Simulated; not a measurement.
# Ga2Th4, PBE: a self-consistent calculation at fixed positions

Program: an electronic-structure code (development build), plane waves with its own PAW datasets. The cell is a known structure type with other elements put in, then strained and with its atoms displaced. It was generated, and needn't be a real material.

## Input

Lengths are in Å, energies in eV and positions fractional. Keys for the starting density, mixing and convergence are left out.

```yaml
crystal:
  lattice:
    - [-0.017811, 0.01217, 5.926381]
    - [3.709355, -3.744391, 2.944247]
    - [3.728891, 3.746116, -2.966755]
  atoms:
    - { symbol: Ga, position: [0.206699, 0.023351, 0.945572] }
    - { symbol: Ga, position: [0.763699, 0.014248, 0.042579] }
    - { symbol: Th, position: [0.71558, 0.434152, 0.838505] }
    - { symbol: Th, position: [0.235186, 0.17625, 0.543234] }
    - { symbol: Th, position: [0.331685, 0.494621, 0.147741] }
    - { symbol: Th, position: [0.798765, 0.902699, 0.450925] }
kpoints:
  mp_grid: { grid: [4, 4, 4], shift: [0.5, 0.0, 0.5] }
magnetization:
  spin_polarized: false
scf:
  occupations: { method: fermi_dirac }
  lower_state_search: "off"
hamiltonian:
  pseudopotentials: { kind: paw }
  xc: pbe
basis:
  ecutwfc: 420
```

## Result

- Free energy: -60500.5453 eV per cell, -10083.4242 eV per atom (its zero depends on the PAW datasets)
- Energy extrapolated to zero smearing: -60500.4239 eV per cell
- Valence electrons: 74
- k-points at the start of the run: 32
- Spin: not polarised

Electrons near each atom are the smooth valence density's integral over a sphere (radii in Å: Ga 1.40, Th 1.40). The spheres may overlap, only waves up to 11 Å⁻¹ are summed, and the values aren't ionic charges.

| Atom | Electrons |
|---|---|
| Ga 1 | 12.37 |
| Ga 2 | 12.41 |
| Th 3 | 8.69 |
| Th 4 | 8.62 |
| Th 5 | 8.60 |
| Th 6 | 8.71 |

Long-wave Fourier components of the smooth valence density, as its integral over the cell times exp(-iG·r), in electrons:

| h k l | d, Å | Re | Im |
|---|---|---|---|
| 0 0 1 | 5.284 | 15.3 | 0.94 |
| 0 1 0 | 5.281 | 17.4 | -8.92 |
| 1 0 0 | 4.660 | 1.67 | 0.87 |
| 1 0 -1 | 4.649 | -1.41 | -0.89 |
| 1 1 -1 | 4.641 | -4.43 | -1.94 |
| 1 1 0 | 4.621 | 2.59 | 3.62 |
| 0 1 -1 | 3.751 | 2.00 | -1.93 |
| 0 1 1 | 3.719 | 10.8 | -1.77 |
| 2 1 -1 | 2.963 | -4.61 | -4.74 |
| 1 -1 0 | 2.924 | 10.9 | 1.20 |
| 1 0 1 | 2.918 | 2.16 | 1.76 |
| 1 1 -2 | 2.915 | -15.4 | 1.00 |
| 1 -1 -1 | 2.913 | -13.1 | 0.94 |
| 1 0 -2 | 2.909 | 4.18 | -2.52 |

This state isn't known to be the ground state.
